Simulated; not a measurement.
# Ce3Ga, r2SCAN +U: a self-consistent calculation at fixed positions

Program: an electronic-structure code (development build), plane waves with its own PAW datasets. The cell matches entry 1525487 of the Crystallography Open Database, at 1.040 times its volume per atom.

## Input

Lengths are in Å, energies in eV and positions fractional. Keys for the starting density, mixing and convergence are left out.

```yaml
crystal:
  lattice:
    - [5.4718492, 0.0, 0.0]
    - [0.0, 5.4718492, 0.0]
    - [0.0, 0.0, 5.4718492]
  atoms:
    - { symbol: Ce, position: [0.0, 0.5, 0.5] }
    - { symbol: Ce, position: [0.5, 0.0, 0.5] }
    - { symbol: Ce, position: [0.5, 0.5, 0.0] }
    - { symbol: Ga, position: [0.0, 0.0, 0.0] }
kpoints:
  mp_grid: { grid: [4, 4, 4], shift: [0.5, 0.5, 0.5] }
magnetization:
  spin_polarized: true
scf:
  occupations: { method: fermi_dirac }
hamiltonian:
  pseudopotentials: { kind: paw }
  xc: r2scan
  hubbard: { projectors: atomic, sites: [{ species: Ce, l: f, u_eff: 6.58 }] }
basis:
  ecutwfc: 500
```

## Result

- Free energy: -23558.0391 eV per cell, -5889.5098 eV per atom (its zero depends on the PAW datasets)
- Energy extrapolated to zero smearing: -23557.9743 eV per cell
- Valence electrons: 49
- k-points at the start of the run: 4
- Spin: collinear
- Total spin moment of the cell: about 5.1 μB

Electrons near each atom are the smooth valence density's integral over a sphere (radii in Å: Ce 1.40, Ga 1.40). The spheres may overlap, only waves up to 11 Å⁻¹ are summed, and the values aren't ionic charges. The spin moments are the program's own, from other spheres that don't overlap.

| Atom | Electrons | Spin moment, μB |
|---|---|---|
| Ce 1 | 9.21 | 1.51 |
| Ce 2 | 9.21 | 1.51 |
| Ce 3 | 9.21 | 1.51 |
| Ga 4 | 11.66 | -0.18 |

Long-wave Fourier components of the smooth valence density, as its integral over the cell times exp(-iG·r), in electrons:

| h k l | d, Å | Re | Im |
|---|---|---|---|
| 0 0 1 | 5.472 | 2.90 | 0.00 |
| 0 1 0 | 5.472 | 2.90 | 0.00 |
| 1 0 0 | 5.472 | 2.90 | 0.00 |
| 0 1 1 | 3.869 | 4.01 | 0.00 |
| 0 1 -1 | 3.869 | 4.01 | 0.00 |
| 1 0 1 | 3.869 | 4.01 | 0.00 |
| 1 0 -1 | 3.869 | 4.01 | 0.00 |
| 1 1 0 | 3.869 | 4.01 | 0.00 |
| 1 -1 0 | 3.869 | 4.01 | 0.00 |
| 1 1 1 | 3.159 | 23.9 | 0.00 |
| 1 1 -1 | 3.159 | 23.9 | 0.00 |
| 1 -1 1 | 3.159 | 23.9 | 0.00 |
| 1 -1 -1 | 3.159 | 23.9 | 0.00 |
| 0 0 2 | 2.736 | 20.1 | 0.00 |

This state isn't known to be the ground state. An open f shell has many self-consistent states, and a run often ends in a higher one.
